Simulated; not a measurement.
# Fe2Al4O8, a composed functional +U: a self-consistent calculation at fixed positions

Program: an electronic-structure code (development build), plane waves with its own PAW datasets. The cell is strained, with displaced atoms. It was generated, and needn't be a real material.

## Input

Lengths are in Å, energies in eV and positions fractional. Keys for the starting density, mixing and convergence are left out.

```yaml
crystal:
  lattice:
    - [-0.090565, 4.216624, 3.996812]
    - [4.266834, -0.073166, 3.979413]
    - [4.312361, 4.244752, -0.118693]
  symmetry: { detect: false, time_reversal: true }
  atoms:
    - { symbol: Fe, position: [0.135961, 0.118638, 0.104743], spin: 4.0 }
    - { symbol: Fe, position: [0.88727, 0.854761, 0.871665], spin: 4.0 }
    - { symbol: Al, position: [0.49089, 0.499473, 0.492916] }
    - { symbol: Al, position: [0.000726, 0.489412, 0.494999] }
    - { symbol: Al, position: [0.527867, 0.522069, 0.969703] }
    - { symbol: Al, position: [0.480516, 0.018551, 0.504809] }
    - { symbol: O, position: [0.248988, 0.26598, 0.26915] }
    - { symbol: O, position: [0.31045, 0.745219, 0.739478] }
    - { symbol: O, position: [0.260549, 0.262153, 0.709886] }
    - { symbol: O, position: [0.717171, 0.286309, 0.756552] }
    - { symbol: O, position: [0.728627, 0.259221, 0.241892] }
    - { symbol: O, position: [0.749079, 0.724185, 0.750075] }
    - { symbol: O, position: [0.258808, 0.707138, 0.244005] }
    - { symbol: O, position: [0.783465, 0.753593, 0.241673] }
kpoints:
  mp_grid: { grid: [4, 4, 4], shift: [0.5, 0.0, 0.0] }
magnetization:
  spin_polarized: true
scf:
  occupations: { method: fermi_dirac }
  lower_state_search: standard
hamiltonian:
  pseudopotentials: { kind: paw }
  xc:
    exchange: { pbe: { weight: 1.0, kappa: 0.717, mu: 0.1698 } }
    correlation: { lda: 1.0 }
  hubbard:
    projectors: all-electron-ortho-atomic
    sites: [{ species: Fe, l: d, u_eff: 1.14 }]
basis:
  ecutwfc: 420
```

## Result

- Free energy: -15729.4807 eV per cell, -1123.5343 eV per atom (its zero depends on the PAW datasets)
- Energy extrapolated to zero smearing: -15729.4751 eV per cell
- Valence electrons: 92
- k-points at the start of the run: 32
- Spin: collinear
- Total spin moment of the cell: about 0.0 μB

Electrons near each atom are the smooth valence density's integral over a sphere (radii in Å: Fe 1.40, Al 1.40, O 0.95). The spheres may overlap, only waves up to 11 Å⁻¹ are summed, and the values aren't ionic charges. The spin moments are the program's own, from other spheres that don't overlap.

| Atom | Electrons | Spin moment, μB |
|---|---|---|
| Fe 1 | 15.64 | 3.18 |
| Fe 2 | 15.95 | -3.07 |
| Al 3 | 2.60 | 0.00 |
| Al 4 | 2.98 | 0.00 |
| Al 5 | 3.61 | 0.00 |
| Al 6 | 3.05 | 0.00 |
| O 7 | 5.78 | 0.06 |
| O 8 | 5.84 | -0.04 |
| O 9 | 5.85 | 0.04 |
| O 10 | 5.77 | -0.05 |
| O 11 | 5.76 | 0.06 |
| O 12 | 5.89 | -0.06 |
| O 13 | 5.80 | 0.05 |
| O 14 | 5.75 | -0.08 |

Long-wave Fourier components of the smooth valence density, as its integral over the cell times exp(-iG·r), in electrons:

| h k l | d, Å | Re | Im |
|---|---|---|---|
| 0 0 1 | 4.939 | 16.1 | 1.51 |
| 1 0 0 | 4.890 | 13.1 | -1.27 |
| 0 1 0 | 4.865 | 10.6 | 1.36 |
| 1 1 1 | 4.752 | -8.50 | -1.83 |
| 0 1 1 | 4.333 | -0.09 | 1.46 |
| 1 0 1 | 4.266 | 1.03 | -0.51 |
| 1 1 0 | 4.045 | -1.22 | 0.81 |
| 1 -1 0 | 3.057 | 23.7 | -4.24 |
| 1 1 2 | 3.023 | -22.9 | -3.89 |
| 1 0 -1 | 3.006 | 23.1 | 2.54 |
| 0 1 -1 | 2.972 | 22.8 | 2.22 |
| 1 2 1 | 2.910 | -23.0 | -1.08 |
| 2 1 1 | 2.900 | -23.0 | -1.83 |
| 1 -1 -1 | 2.618 | 12.5 | -4.12 |

This state isn't known to be the ground state.
